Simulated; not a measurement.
# Ag2Cd4Ga2S8, a composed functional: a self-consistent calculation at fixed positions

Program: an electronic-structure code (development build), plane waves with its own PAW datasets. The cell is a known structure type with other elements put in, at an estimated volume, with no exact symmetry. It was generated, and needn't be a real material.

## Input

Lengths are in Å, energies in eV and positions fractional. Keys for the starting density, mixing and convergence are left out.

```yaml
crystal:
  lattice:
    - [8.09816547, -0.01223313, 0.05840305]
    - [-0.01042966, 7.18850604, -0.10118041]
    - [0.04736681, -0.09625159, 6.68527924]
  atoms:
    - { symbol: Ag, position: [0.983452, 0.346821, 0.521319] }
    - { symbol: Ag, position: [0.506469, 0.666305, 0.000975] }
    - { symbol: Cd, position: [0.247806, 0.826678, 0.51398] }
    - { symbol: Cd, position: [0.242547, 0.170392, 0.018203] }
    - { symbol: Cd, position: [0.751877, 0.813836, 0.504113] }
    - { symbol: Cd, position: [0.757701, 0.178661, 0.001865] }
    - { symbol: Ga, position: [0.502599, 0.326067, 0.519939] }
    - { symbol: Ga, position: [0.000811, 0.683271, 0.014912] }
    - { symbol: S, position: [0.279122, 0.165197, 0.399958] }
    - { symbol: S, position: [0.224696, 0.823737, 0.893338] }
    - { symbol: S, position: [0.739583, 0.150766, 0.408198] }
    - { symbol: S, position: [0.750156, 0.832327, 0.896305] }
    - { symbol: S, position: [0.997884, 0.67801, 0.362309] }
    - { symbol: S, position: [0.499339, 0.315425, 0.872767] }
    - { symbol: S, position: [0.51668, 0.642542, 0.396602] }
    - { symbol: S, position: [0.998496, 0.35287, 0.899199] }
kpoints:
  mp_grid: { grid: [3, 3, 3], shift: [0.5, 0.5, 0.5] }
magnetization:
  spin_polarized: false
scf:
  occupations: { method: fermi_dirac, width: 0.03 }
  lower_state_search: "off"
hamiltonian:
  pseudopotentials: { kind: paw }
  xc:
    exchange: { pbe: { weight: 1.0, kappa: 1.077, mu: 0.1726 } }
    correlation: { pbe: { weight: 1.0, beta: 0.0423 } }
basis:
  ecutwfc: 420
```

## Result

- Free energy: -62779.8547 eV per cell, -3923.7409 eV per atom (its zero depends on the PAW datasets)
- Energy extrapolated to zero smearing: -62779.8547 eV per cell
- Valence electrons: 192
- k-points at the start of the run: 14
- Spin: not polarised

Electrons near each atom are the smooth valence density's integral over a sphere (radii in Å: Ag 1.40, Cd 1.40, Ga 1.40, S 1.32). The spheres may overlap, only waves up to 11 Å⁻¹ are summed, and the values aren't ionic charges.

| Atom | Electrons |
|---|---|
| Ag 1 | 18.00 |
| Ag 2 | 18.03 |
| Cd 3 | 18.71 |
| Cd 4 | 18.72 |
| Cd 5 | 18.88 |
| Cd 6 | 18.76 |
| Ga 7 | 12.06 |
| Ga 8 | 12.10 |
| S 9 | 5.33 |
| S 10 | 5.38 |
| S 11 | 5.32 |
| S 12 | 5.35 |
| S 13 | 5.42 |
| S 14 | 5.37 |
| S 15 | 5.35 |
| S 16 | 5.38 |

Long-wave Fourier components of the smooth valence density, as the integral over the cell of the density times exp(-iG·r), in electrons:

| h k l | d, Å | Re | Im |
|---|---|---|---|
| 1 0 0 | 8.098 | 1.70 | 3.57 |
| 0 1 0 | 7.186 | 3.15 | 1.85 |
| 0 0 1 | 6.683 | 0.07 | 2.53 |
| 1 -1 0 | 5.382 | -0.25 | 2.73 |
| 1 1 0 | 5.368 | 0.37 | -8.97 |
| 1 0 1 | 5.191 | -7.26 | -2.11 |
| 1 0 -1 | 5.119 | -5.75 | -1.28 |
| 0 1 -1 | 4.965 | 0.37 | -11.0 |
| 0 1 1 | 4.826 | 3.46 | -13.7 |
| 1 -1 1 | 4.256 | 5.48 | 0.39 |
| 1 1 -1 | 4.209 | 5.12 | -4.04 |
| 1 1 1 | 4.161 | 7.28 | 1.71 |
| 1 -1 -1 | 4.130 | 9.00 | 6.66 |
| 2 0 0 | 4.049 | -12.3 | 0.50 |

This state isn't known to be the ground state.
